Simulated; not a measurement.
# Cu5Zr, PBE: a self-consistent calculation at fixed positions

Program: an electronic-structure code (development build), plane waves with its own PAW datasets. The cell matches entry 1524372 of the Crystallography Open Database, at 1.018 times its volume per atom.

## Input

Lengths are in Å, energies in eV and positions fractional. Keys for the starting density, mixing and convergence are left out.

```yaml
crystal:
  lattice:
    - [0.0, 3.455349, 3.455349]
    - [3.455349, 0.0, 3.455349]
    - [3.455349, 3.455349, 0.0]
  atoms:
    - { symbol: Cu, position: [0.25, 0.25, 0.25] }
    - { symbol: Cu, position: [0.625, 0.625, 0.625] }
    - { symbol: Cu, position: [0.125, 0.625, 0.625] }
    - { symbol: Cu, position: [0.625, 0.625, 0.125] }
    - { symbol: Cu, position: [0.625, 0.125, 0.625] }
    - { symbol: Zr, position: [0.0, 0.0, 0.0] }
kpoints:
  mp_grid: { grid: [5, 5, 5], shift: [0.0, 0.0, 0.0] }
magnetization:
  spin_polarized: false
scf:
  occupations: { method: fermi_dirac, width: 0.0213 }
  lower_state_search: "off"
hamiltonian:
  pseudopotentials: { kind: paw }
  xc: pbe
basis:
  ecutwfc: 420
```

## Result

- Free energy: -37310.4794 eV per cell, -6218.4132 eV per atom (its zero depends on the PAW datasets)
- Energy extrapolated to zero smearing: -37310.4738 eV per cell
- Valence electrons: 107
- k-points at the start of the run: 10
- Spin: not polarised

Electrons near each atom are the smooth valence density's integral over a sphere (radii in Å: Cu 1.40, Zr 1.40). The spheres may overlap, only waves up to 11 Å⁻¹ are summed, and the values aren't ionic charges.

| Atom | Electrons |
|---|---|
| Cu 1 | 18.30 |
| Cu 2 | 18.92 |
| Cu 3 | 18.92 |
| Cu 4 | 18.92 |
| Cu 5 | 18.92 |
| Zr 6 | 9.85 |

Long-wave Fourier components of the smooth valence density, as its integral over the cell times exp(-iG·r), in electrons:

| h k l | d, Å | Re | Im |
|---|---|---|---|
| 0 0 1 | 3.990 | -15.2 | 6.71 |
| 0 1 0 | 3.990 | -15.2 | 6.71 |
| 1 0 0 | 3.990 | -15.2 | 6.71 |
| 1 1 1 | 3.990 | -15.2 | -6.71 |
| 0 1 1 | 3.455 | -8.64 | 0.00 |
| 1 0 1 | 3.455 | -8.64 | 0.00 |
| 1 1 0 | 3.455 | -8.64 | 0.00 |
| 1 2 1 | 2.443 | 17.5 | 0.00 |
| 2 1 1 | 2.443 | 17.5 | 0.00 |
| 0 1 -1 | 2.443 | 17.5 | 0.00 |
| 1 0 -1 | 2.443 | 17.5 | 0.00 |
| 1 1 2 | 2.443 | 17.5 | 0.00 |
| 1 -1 0 | 2.443 | 17.5 | 0.00 |
| 0 2 1 | 2.084 | 19.9 | 28.2 |

This state isn't known to be the ground state.
